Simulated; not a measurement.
# La2Co2AlP, PBE: a self-consistent calculation at fixed positions

Program: an electronic-structure code (development build), plane waves with its own PAW datasets. The cell is a known structure type with other elements put in, at an estimated volume. It was generated, and needn't be a real material.

## Input

Lengths are in Å, energies in eV and positions fractional. Keys for the starting density, mixing and convergence are left out.

```yaml
crystal:
  lattice:
    - [-2.167964, 3.169017, 4.710442]
    - [4.335928, 0.0, 0.0]
    - [2.167964, 3.169017, -4.710442]
  atoms:
    - { symbol: La, position: [0.18923, 0.68923, 0.81077] }
    - { symbol: La, position: [0.81077, 0.31077, 0.18923] }
    - { symbol: Co, position: [0.29332, 0.0, 0.29332] }
    - { symbol: Co, position: [0.70668, 0.0, 0.70668] }
    - { symbol: Al, position: [0.5, 0.5, 0.5] }
    - { symbol: P, position: [0.0, 0.0, 0.0] }
kpoints:
  mp_grid: { grid: [4, 5, 4], shift: [0.0, 0.5, 0.0] }
magnetization:
  spin_polarized: false
scf:
  occupations: { method: cold, width: 0.257 }
  lower_state_search: "off"
hamiltonian:
  pseudopotentials: { kind: paw }
  xc: pbe
basis:
  ecutwfc: 420
```

## Result

- Free energy: -24047.8081 eV per cell, -4007.9680 eV per atom (its zero depends on the PAW datasets)
- Energy extrapolated to zero smearing: -24047.7914 eV per cell
- Valence electrons: 64
- k-points at the start of the run: 27
- Spin: not polarised

Electrons near each atom are the smooth valence density's integral over a sphere (radii in Å: La 1.40, Co 1.39, Al 1.40, P 1.39). The spheres may overlap, only waves up to 11 Å⁻¹ are summed, and the values aren't ionic charges.

| Atom | Electrons |
|---|---|
| La 1 | 8.22 |
| La 2 | 8.22 |
| Co 3 | 17.17 |
| Co 4 | 17.17 |
| Al 5 | 2.13 |
| P 6 | 6.36 |

Long-wave Fourier components of the smooth valence density, as its integral over the cell times exp(-iG·r), in electrons:

| h k l | d, Å | Re | Im |
|---|---|---|---|
| 1 0 0 | 5.259 | -0.74 | 0.00 |
| 0 0 1 | 5.259 | -0.74 | 0.00 |
| 1 0 -1 | 4.710 | 25.0 | 0.00 |
| 0 1 0 | 3.939 | 25.7 | 0.00 |
| 1 -1 -1 | 3.939 | 25.7 | 0.00 |
| 0 1 1 | 3.579 | -14.3 | 0.00 |
| 1 -1 0 | 3.579 | -14.3 | 0.00 |
| 1 0 1 | 3.169 | -10.8 | 0.00 |
| 1 1 0 | 2.850 | 0.72 | 0.00 |
| 2 -1 -1 | 2.850 | 0.72 | 0.00 |
| 0 1 -1 | 2.850 | 0.72 | 0.00 |
| 1 -1 -2 | 2.850 | 0.72 | 0.00 |
| 1 0 -2 | 2.814 | -11.8 | 0.00 |
| 2 0 -1 | 2.814 | -11.8 | 0.00 |

This state isn't known to be the ground state.
